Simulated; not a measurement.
# Cd2Ni6N2, a composed functional: a self-consistent calculation at fixed positions

Program: an electronic-structure code (development build), plane waves with its own PAW datasets. The cell is a slab in vacuum. It was generated, and needn't be a real material.

## Input

Lengths are in Å, energies in eV and positions fractional. Keys for the starting density, mixing and convergence are left out.

```yaml
crystal:
  lattice:
    - [3.727662, 0.0, 0.0]
    - [0.015309, 3.730509, 0.0]
    - [0.0, 0.0, 22.54702006]
  atoms:
    - { symbol: Cd, position: [0.993452, 0.049024, 0.46143878] }
    - { symbol: Cd, position: [0.991151, 0.987396, 0.62181013] }
    - { symbol: Ni, position: [0.488671, 0.999441, 0.37872215], spin: 2.0 }
    - { symbol: Ni, position: [0.485403, 0.041906, 0.54426003], spin: -2.0 }
    - { symbol: Ni, position: [0.477458, 0.493224, 0.46309839], spin: 2.0 }
    - { symbol: Ni, position: [0.479653, 0.488217, 0.62301005], spin: -2.0 }
    - { symbol: Ni, position: [0.006934, 0.513781, 0.37720966], spin: 2.0 }
    - { symbol: Ni, position: [0.990685, 0.48223, 0.54166859], spin: -2.0 }
    - { symbol: "N", position: [0.507774, 0.467524, 0.37698995] }
    - { symbol: "N", position: [0.451569, 0.5168, 0.55051007] }
kpoints:
  mp_grid: { grid: [5, 5, 1], shift: [0.0, 0.5, 0.0] }
magnetization:
  spin_polarized: true
scf:
  occupations: { method: fermi_dirac, width: 0.0281 }
hamiltonian:
  pseudopotentials: { kind: paw }
  xc: { exchange: r2scan, correlation: pbe }
efield:
  axis: 3
  dipole_correction: true
basis:
  ecutwfc: 500
```

## Result

- Free energy: -52370.8182 eV per cell, -5237.0818 eV per atom (its zero depends on the PAW datasets)
- Energy extrapolated to zero smearing: -52370.8116 eV per cell
- Valence electrons: 158
- k-points at the start of the run: 13
- Spin: collinear
- Total spin moment of the cell: about 1.2 μB

Electrons near each atom are the smooth valence density's integral over a sphere (radii in Å: Cd 1.40, Ni 1.38, N 1.02). The spheres may overlap, only waves up to 11 Å⁻¹ are summed, and the values aren't ionic charges. The spin moments are the program's own, from other spheres that don't overlap.

| Atom | Electrons | Spin moment, μB |
|---|---|---|
| Cd 1 | 19.17 | 0.00 |
| Cd 2 | 18.98 | 0.01 |
| Ni 3 | 18.24 | 0.48 |
| Ni 4 | 18.59 | -0.02 |
| Ni 5 | 18.26 | 0.02 |
| Ni 6 | 18.40 | 0.04 |
| Ni 7 | 18.14 | 0.50 |
| Ni 8 | 18.66 | -0.01 |
| N 9 | 5.12 | 0.14 |
| N 10 | 5.50 | -0.01 |

Long-wave Fourier components of the smooth valence density, as its integral over the cell times exp(-iG·r), in electrons:

| h k l | d, Å | Re | Im |
|---|---|---|---|
| 0 0 1 | 22.547 | -132 | 0.15 |
| 0 0 2 | 11.274 | 69.5 | -0.99 |
| 0 0 3 | 7.516 | -3.41 | 2.80 |
| 0 0 4 | 5.637 | -34.6 | -5.16 |
| 0 0 5 | 4.509 | 33.0 | 6.90 |
| 0 0 6 | 3.758 | -4.96 | -6.77 |
| 0 1 0 | 3.731 | -7.84 | -9.80 |
| 1 0 0 | 3.728 | -6.41 | -5.70 |
| 0 1 1 | 3.680 | 7.03 | 11.3 |
| 0 1 -1 | 3.680 | 6.20 | 7.85 |
| 1 0 1 | 3.678 | 5.16 | 6.02 |
| 1 0 -1 | 3.678 | 5.43 | 3.65 |
| 0 1 2 | 3.542 | -4.33 | -10.7 |
| 0 1 -2 | 3.542 | -3.00 | -7.07 |

This state isn't known to be the ground state.
